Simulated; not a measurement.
# TlLa3, PBEsol: a self-consistent calculation at fixed positions

Program: an electronic-structure code (development build), plane waves with its own PAW datasets. The cell is strained, with displaced atoms. It was generated, and needn't be a real material.

## Input

Lengths are in Å, energies in eV and positions fractional. Keys for the starting density, mixing and convergence are left out.

```yaml
crystal:
  lattice:
    - [5.219328, 0.031606, -0.029429]
    - [0.031606, 5.145994, -0.009749]
    - [-0.029429, -0.009749, 5.275127]
  atoms:
    - { symbol: Tl, position: [0.965695, 0.980861, 0.006868] }
    - { symbol: La, position: [0.990334, 0.47716, 0.497871] }
    - { symbol: La, position: [0.484555, 0.980062, 0.502011] }
    - { symbol: La, position: [0.500957, 0.491697, 0.011375] }
kpoints:
  mp_grid: { grid: [4, 4, 4], shift: [0.0, 0.5, 0.5] }
magnetization:
  spin_polarized: false
scf:
  occupations: { method: fermi_dirac }
  lower_state_search: "off"
hamiltonian:
  pseudopotentials: { kind: paw }
  xc: pbesol
basis:
  ecutwfc: 420
```

## Result

- Free energy: -29780.4034 eV per cell, -7445.1009 eV per atom (its zero depends on the PAW datasets)
- Energy extrapolated to zero smearing: -29780.3081 eV per cell
- Valence electrons: 46
- k-points at the start of the run: 32
- Spin: not polarised

Electrons near each atom are the smooth valence density's integral over a sphere (radii in Å: Tl 1.40, La 1.40). The spheres may overlap, only waves up to 11 Å⁻¹ are summed, and the values aren't ionic charges.

| Atom | Electrons |
|---|---|
| Tl 1 | 11.31 |
| La 2 | 8.23 |
| La 3 | 8.23 |
| La 4 | 8.23 |

Long-wave Fourier components of the smooth valence density, as its integral over the cell times exp(-iG·r), in electrons:

| h k l | d, Å | Re | Im |
|---|---|---|---|
| 0 0 1 | 5.275 | 2.81 | -1.01 |
| 1 0 0 | 5.219 | 2.62 | 2.01 |
| 0 1 0 | 5.146 | 2.81 | 0.72 |
| 1 0 -1 | 3.731 | 2.83 | 2.15 |
| 0 1 -1 | 3.690 | 3.05 | 0.67 |
| 1 0 1 | 3.689 | 3.02 | 1.91 |
| 1 1 0 | 3.687 | 2.88 | 0.76 |
| 0 1 1 | 3.677 | 3.07 | 0.99 |
| 1 -1 0 | 3.642 | 3.10 | 1.07 |
| 1 1 -1 | 3.037 | 18.3 | 4.75 |
| 1 1 1 | 3.007 | 18.3 | 3.56 |
| 1 -1 -1 | 3.004 | 18.6 | 0.56 |
| 1 -1 1 | 2.990 | 18.5 | -0.58 |
| 0 0 2 | 2.637 | 15.1 | -0.93 |

This state isn't known to be the ground state.
